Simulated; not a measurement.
# Nb2S2CMo, a composed functional: a self-consistent calculation at fixed positions

Program: an electronic-structure code (development build), plane waves with its own PAW datasets. The cell is a crystal's, with a point defect. It was generated, and needn't be a real material.

## Input

Lengths are in Å, energies in eV and positions fractional. Keys for the starting density, mixing and convergence are left out.

```yaml
crystal:
  lattice:
    - [3.479611, -0.065281, -0.020197]
    - [-1.796341, 3.031173, -0.020335]
    - [-0.052806, -0.091879, 9.149105]
  atoms:
    - { symbol: Nb, position: [0.245439, 0.583609, 0.135829], spin: 1.0 }
    - { symbol: Nb, position: [0.703532, 0.317111, 0.863275], spin: 1.0 }
    - { symbol: S, position: [0.420603, 0.667093, 0.640012], spin: 0.0 }
    - { symbol: S, position: [0.603651, 0.33907, 0.35163], spin: 0.0 }
    - { symbol: C, position: [0.069324, 0.072918, 0.015253], spin: 0.0 }
    - { symbol: Mo, position: [0.089105, 0.212692, 0.481556], spin: 2.0 }
kpoints:
  mp_grid: { grid: [6, 6, 2], shift: [0, 0, 0] }
magnetization:
  spin_polarized: true
scf:
  occupations: { method: gaussian, width: 0.1069 }
hamiltonian:
  pseudopotentials: { kind: paw }
  xc:
    exchange: pbe
    correlation: pbe
    exx: { coeff: 0.353, omega: 0.297 }
basis:
  ecutwfc: 420
```

## Result

- Free energy: -16123.5214 eV per cell, -2687.2536 eV per atom (its zero depends on the PAW datasets)
- Energy extrapolated to zero smearing: -16123.5135 eV per cell
- Valence electrons: 56
- k-points at the start of the run: 40
- Spin: collinear
- Total spin moment of the cell: about 0.5 μB

Electrons near each atom are the smooth valence density's integral over a sphere (radii in Å: Nb 1.40, S 1.32, C 1.06, Mo 1.40). The spheres may overlap, only waves up to 11 Å⁻¹ are summed, and the values aren't ionic charges. The spin moments are the program's own, from other spheres that don't overlap.

| Atom | Electrons | Spin moment, μB |
|---|---|---|
| Nb 1 | 11.45 | -0.01 |
| Nb 2 | 11.06 | -0.07 |
| S 3 | 5.93 | 0.02 |
| S 4 | 6.10 | 0.01 |
| C 5 | 3.88 | 0.01 |
| Mo 6 | 13.63 | 0.32 |

Long-wave Fourier components of the smooth valence density, as its integral over the cell times exp(-iG·r), in electrons:

| h k l | d, Å | Re | Im |
|---|---|---|---|
| 0 0 1 | 9.147 | -0.22 | -1.99 |
| 0 0 2 | 4.574 | 8.96 | 1.71 |
| 1 -1 0 | 3.058 | -0.86 | 6.99 |
| 0 0 3 | 3.049 | -11.6 | -3.19 |
| 0 1 0 | 2.997 | -7.45 | -11.4 |
| 1 0 0 | 2.960 | 2.62 | -5.15 |
| 1 -1 -1 | 2.901 | -12.4 | -2.69 |
| 1 -1 1 | 2.900 | -4.26 | -6.13 |
| 0 1 -1 | 2.865 | -5.91 | 2.46 |
| 1 0 -1 | 2.833 | 5.14 | 5.11 |
| 0 1 1 | 2.830 | -0.85 | 6.15 |
| 1 0 1 | 2.799 | -10.3 | 0.12 |
| 1 -1 -2 | 2.543 | -3.50 | 5.40 |
| 1 -1 2 | 2.542 | 17.9 | 3.77 |

This state isn't known to be the ground state.
